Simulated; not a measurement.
# Zr5Al2Fe, PBE: a self-consistent calculation at fixed positions

Program: an electronic-structure code (development build), plane waves with its own PAW datasets. The cell is a crystal's, with a point defect. It was generated, and needn't be a real material.

## Input

Lengths are in Å, energies in eV and positions fractional. Keys for the starting density, mixing and convergence are left out.

```yaml
crystal:
  lattice:
    - [8.149992, 0.01419, 0.057031]
    - [-4.062707, 6.812847, 0.018592]
    - [0.024195, 0.023076, 3.354533]
  atoms:
    - { symbol: Zr, position: [0.279328, 0.011741, 0.51717] }
    - { symbol: Zr, position: [0.739074, 0.731308, 0.504891] }
    - { symbol: Al, position: [0.327493, 0.653335, 0.575625] }
    - { symbol: Al, position: [0.686601, 0.329345, 0.509998] }
    - { symbol: Fe, position: [0.990155, 0.97002, 0.10235] }
    - { symbol: Zr, position: [0.614689, 0.016316, 0.096439] }
    - { symbol: Zr, position: [0.366912, 0.392473, 0.957555] }
    - { symbol: Zr, position: [0.018225, 0.606224, 0.951306] }
kpoints:
  mp_grid: { grid: [3, 3, 5], shift: [0.0, 0.5, 0.5] }
magnetization:
  spin_polarized: false
scf:
  occupations: { method: fermi_dirac }
  lower_state_search: "off"
hamiltonian:
  pseudopotentials: { kind: paw }
  xc: pbe
basis:
  ecutwfc: 420
```

## Result

- Free energy: -26473.1064 eV per cell, -3309.1383 eV per atom (its zero depends on the PAW datasets)
- Energy extrapolated to zero smearing: -26472.9492 eV per cell
- Valence electrons: 82
- k-points at the start of the run: 23
- Spin: not polarised

Electrons near each atom are the smooth valence density's integral over a sphere (radii in Å: Zr 1.40, Al 1.40, Fe 1.40). The spheres may overlap, only waves up to 11 Å⁻¹ are summed, and the values aren't ionic charges.

| Atom | Electrons |
|---|---|
| Zr 1 | 10.05 |
| Zr 2 | 10.11 |
| Al 3 | 2.25 |
| Al 4 | 2.15 |
| Fe 5 | 15.64 |
| Zr 6 | 9.97 |
| Zr 7 | 9.96 |
| Zr 8 | 9.94 |

Long-wave Fourier components of the smooth valence density, as its integral over the cell times exp(-iG·r), in electrons:

| h k l | d, Å | Re | Im |
|---|---|---|---|
| 1 0 0 | 7.006 | 5.95 | -0.88 |
| 1 -1 0 | 6.985 | 14.5 | -10.2 |
| 0 1 0 | 6.819 | 15.5 | 11.0 |
| 2 -1 0 | 4.075 | -1.60 | -8.64 |
| 1 1 0 | 3.976 | -4.78 | 13.2 |
| 1 -2 0 | 3.965 | 2.38 | -5.06 |
| 2 0 0 | 3.503 | 4.89 | 1.70 |
| 2 -2 0 | 3.493 | 23.3 | -0.28 |
| 0 2 0 | 3.410 | 20.4 | 0.52 |
| 0 0 1 | 3.354 | 12.9 | -5.96 |
| 1 0 1 | 3.048 | 13.9 | -5.24 |
| 1 -1 1 | 3.030 | 3.42 | 1.51 |
| 0 1 1 | 3.026 | 0.90 | -16.4 |
| 1 -1 -1 | 3.018 | -0.75 | 9.76 |

This state isn't known to be the ground state.
